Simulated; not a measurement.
# AlSi2Na2, PBE: a self-consistent calculation at fixed positions

Program: an electronic-structure code (development build), plane waves with its own PAW datasets. The cell is a crystal's, with a point defect. It was generated, and needn't be a real material.

## Input

Lengths are in Å, energies in eV and positions fractional. Keys for the starting density, mixing and convergence are left out.

```yaml
crystal:
  lattice:
    - [4.035328, 0.023914, -0.137182]
    - [0.023914, 4.200335, 0.060286]
    - [-0.244805, 0.107582, 7.286674]
  atoms:
    - { symbol: Al, position: [0.246962, 0.766558, 0.988987] }
    - { symbol: Si, position: [0.252643, 0.26036, 0.229021] }
    - { symbol: Si, position: [0.758485, 0.748309, 0.769794] }
    - { symbol: Na, position: [0.234435, 0.260419, 0.613456] }
    - { symbol: Na, position: [0.764596, 0.762408, 0.378628] }
kpoints:
  mp_grid: { grid: [5, 4, 3], shift: [0.5, 0.5, 0.5] }
magnetization:
  spin_polarized: false
scf:
  occupations: { method: fermi_dirac }
  lower_state_search: "off"
hamiltonian:
  pseudopotentials: { kind: paw }
  xc: pbe
basis:
  ecutwfc: 420
```

## Result

- Free energy: -4780.1211 eV per cell, -956.0242 eV per atom (its zero depends on the PAW datasets)
- Energy extrapolated to zero smearing: -4780.0597 eV per cell
- Valence electrons: 29
- k-points at the start of the run: 30
- Spin: not polarised

Electrons near each atom are the smooth valence density's integral over a sphere (radii in Å: Al 1.40, Si 1.40, Na 1.40). The spheres may overlap, only waves up to 11 Å⁻¹ are summed, and the values aren't ionic charges.

| Atom | Electrons |
|---|---|
| Al 1 | 1.94 |
| Si 2 | 2.94 |
| Si 3 | 3.04 |
| Na 4 | 8.32 |
| Na 5 | 8.32 |

Long-wave Fourier components of the smooth valence density, as its integral over the cell times exp(-iG·r), in electrons:

| h k l | d, Å | Re | Im |
|---|---|---|---|
| 0 0 1 | 7.272 | -9.21 | -0.15 |
| 0 1 0 | 4.199 | 0.06 | 1.28 |
| 1 0 0 | 4.028 | 1.49 | -1.15 |
| 0 1 1 | 3.684 | 6.16 | 0.58 |
| 0 0 2 | 3.636 | -0.89 | 0.19 |
| 1 0 -1 | 3.630 | -7.27 | -0.82 |
| 0 1 -1 | 3.590 | -6.19 | 1.71 |
| 1 0 1 | 3.427 | 5.55 | -0.43 |
| 1 1 0 | 2.926 | -14.5 | 1.00 |
| 1 -1 0 | 2.888 | 14.4 | 0.90 |
| 1 0 -2 | 2.795 | 13.2 | -0.86 |
| 0 1 2 | 2.790 | -13.2 | 0.47 |
| 1 -1 -1 | 2.750 | -8.91 | -0.49 |
| 1 1 -1 | 2.742 | 8.64 | -0.77 |

This state isn't known to be the ground state.
